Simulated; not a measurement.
# Zr2S2Cu2, RPBE +U with spin-orbit coupling: a self-consistent calculation at fixed positions

Program: an electronic-structure code (development build), plane waves with its own PAW datasets. The cell is a known structure type with other elements put in, at an estimated volume. It was generated, and needn't be a real material.

## Input

Lengths are in Å, energies in eV and positions fractional. Keys for the starting density, mixing and convergence are left out.

```yaml
crystal:
  lattice:
    - [3.57607875, 0.0, 0.0]
    - [0.0, 3.57607875, 0.0]
    - [0.0, 0.0, 7.90859769]
  atoms:
    - { symbol: Zr, position: [0.0, 0.5, 0.276] }
    - { symbol: Zr, position: [0.5, 0.0, 0.724] }
    - { symbol: S, position: [0.0, 0.5, 0.622] }
    - { symbol: S, position: [0.5, 0.0, 0.378] }
    - { symbol: Cu, position: [0.0, 0.0, 0.0], spin: 1, spin_axis: [0.0, 0.0, 1.0] }
    - { symbol: Cu, position: [0.5, 0.5, 0.0], spin: 1, spin_axis: [0.0, 0.0, 1.0] }
kpoints:
  mp_grid: { grid: [5, 5, 3], shift: [0.0, 0.0, 0.5] }
magnetization:
  noncollinear: true
  spin_orbit: true
scf:
  occupations: { method: fermi_dirac }
hamiltonian:
  pseudopotentials: { kind: paw_fr }
  xc: rpbe
  hubbard:
    projectors: all-electron-ortho-atomic
    sites: [{ species: Cu, l: d, u_eff: 3.98 }]
basis:
  ecutwfc: 420
```

## Result

- Free energy: -23459.1905 eV per cell, -3909.8651 eV per atom (its zero depends on the PAW datasets)
- Energy extrapolated to zero smearing: -23459.1097 eV per cell
- Valence electrons: 74
- k-points at the start of the run: 12
- Spin: spinor wavefunctions, with every site's spin moment under 0.01 μB

Electrons near each atom are the smooth valence density's integral over a sphere (radii in Å: Zr 1.40, S 1.32, Cu 1.40). The spheres may overlap, only waves up to 11 Å⁻¹ are summed, and the values aren't ionic charges.

| Atom | Electrons |
|---|---|
| Zr 1 | 9.98 |
| Zr 2 | 9.98 |
| S 3 | 5.49 |
| S 4 | 5.49 |
| Cu 5 | 18.67 |
| Cu 6 | 18.67 |

Eigenvalues of the Hubbard occupation matrices (spin and orbital together):

- Cu 5 3d: 0.97 0.97 0.98 0.98 0.98 0.98 0.98 0.98 0.99 0.99
- Cu 6 3d: 0.97 0.97 0.98 0.98 0.98 0.98 0.98 0.98 0.99 0.99

Long-wave Fourier components of the smooth valence density, as its integral over the cell times exp(-iG·r), in electrons:

| h k l | d, Å | Re | Im |
|---|---|---|---|
| 0 0 1 | 7.909 | 25.3 | 0.00 |
| 0 0 2 | 3.954 | 18.1 | 0.00 |
| 0 1 1 | 3.258 | 0.00 | 8.51 |
| 0 1 -1 | 3.258 | 0.00 | -8.51 |
| 1 0 1 | 3.258 | 0.00 | -8.51 |
| 1 0 -1 | 3.258 | 0.00 | 8.51 |
| 0 1 2 | 2.652 | 0.00 | 0.85 |
| 0 1 -2 | 2.652 | 0.00 | -0.85 |
| 1 0 2 | 2.652 | 0.00 | -0.85 |
| 1 0 -2 | 2.652 | 0.00 | 0.85 |
| 0 0 3 | 2.636 | 34.8 | 0.00 |
| 1 1 0 | 2.529 | 13.6 | 0.00 |
| 1 -1 0 | 2.529 | 13.6 | 0.00 |
| 1 1 1 | 2.409 | 29.7 | 0.00 |

This state isn't known to be the ground state.
